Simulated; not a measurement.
# In2Te4Er4, PBE +U: a self-consistent calculation at fixed positions

Program: an electronic-structure code (development build), plane waves with its own PAW datasets. The cell is a known structure type with other elements put in, at an estimated volume. It was generated, and needn't be a real material.

## Input

Lengths are in Å, energies in eV and positions fractional. Keys for the starting density, mixing and convergence are left out.

```yaml
crystal:
  lattice:
    - [7.87547312, 0.0, 0.0]
    - [0.0, 7.87547312, 0.0]
    - [0.0, 0.0, 4.54512699]
  atoms:
    - { symbol: In, position: [0.0, 0.0, 0.0] }
    - { symbol: In, position: [0.5, 0.5, 0.0] }
    - { symbol: Te, position: [0.38147, 0.88147, 0.0] }
    - { symbol: Te, position: [0.11853, 0.38147, 0.0] }
    - { symbol: Te, position: [0.61853, 0.11853, 0.0] }
    - { symbol: Te, position: [0.88147, 0.61853, 0.0] }
    - { symbol: Er, position: [0.17917, 0.67917, 0.5], spin: 3.0 }
    - { symbol: Er, position: [0.32083, 0.17917, 0.5], spin: -3.0 }
    - { symbol: Er, position: [0.82083, 0.32083, 0.5], spin: 3.0 }
    - { symbol: Er, position: [0.67917, 0.82083, 0.5], spin: -3.0 }
kpoints:
  mp_grid: { grid: [3, 3, 4], shift: [0.0, 0.0, 0.0] }
magnetization:
  spin_polarized: true
scf:
  occupations: { method: fermi_dirac }
hamiltonian:
  pseudopotentials: { kind: paw }
  xc: pbe
  hubbard:
    projectors: all-electron-ortho-atomic
    sites: [{ species: Er, l: f, u: 4.34, j: 0.78 }]
basis:
  ecutwfc: 420
```

## Result

- Free energy: -87470.3114 eV per cell, -8747.0311 eV per atom (its zero depends on the PAW datasets)
- Energy extrapolated to zero smearing: -87470.1043 eV per cell
- Valence electrons: 178
- k-points at the start of the run: 19 (the crystal's symmetry wasn't imposed)
- Spin: collinear
- Total spin moment of the cell: about 0.0 μB

Electrons near each atom are the smooth valence density's integral over a sphere (radii in Å: In 1.40, Te 1.40, Er 1.40). The spheres may overlap, only waves up to 11 Å⁻¹ are summed, and the values aren't ionic charges. The spin moments are the program's own, from other spheres that don't overlap.

| Atom | Electrons | Spin moment, μB |
|---|---|---|
| In 1 | 11.43 | 0.00 |
| In 2 | 11.43 | 0.00 |
| Te 3 | 14.29 | 0.00 |
| Te 4 | 14.29 | 0.00 |
| Te 5 | 14.29 | 0.00 |
| Te 6 | 14.29 | 0.00 |
| Er 7 | 19.83 | 2.60 |
| Er 8 | 19.83 | -2.60 |
| Er 9 | 19.83 | 2.59 |
| Er 10 | 19.83 | -2.60 |

Long-wave Fourier components of the smooth valence density, as its integral over the cell times exp(-iG·r), in electrons:

| h k l | d, Å | Re | Im |
|---|---|---|---|
| 1 1 0 | 5.569 | -21.2 | 0.00 |
| 1 -1 0 | 5.569 | -21.2 | 0.00 |
| 0 0 1 | 4.545 | -1.48 | 0.00 |
| 0 2 0 | 3.938 | -19.9 | 0.00 |
| 2 0 0 | 3.938 | -19.9 | 0.00 |
| 1 2 0 | 3.522 | -15.6 | -0.01 |
| 1 -2 0 | 3.522 | 15.6 | 0.00 |
| 2 1 0 | 3.522 | 15.6 | -0.01 |
| 2 -1 0 | 3.522 | -15.6 | 0.00 |
| 1 1 1 | 3.521 | 5.81 | 0.00 |
| 1 1 -1 | 3.521 | 5.79 | 0.00 |
| 1 -1 1 | 3.521 | 5.81 | 0.00 |
| 1 -1 -1 | 3.521 | 5.81 | 0.00 |
| 0 2 1 | 2.976 | 53.9 | -0.01 |

This state isn't known to be the ground state. An open f shell has many self-consistent states, and a run often ends in a higher one.
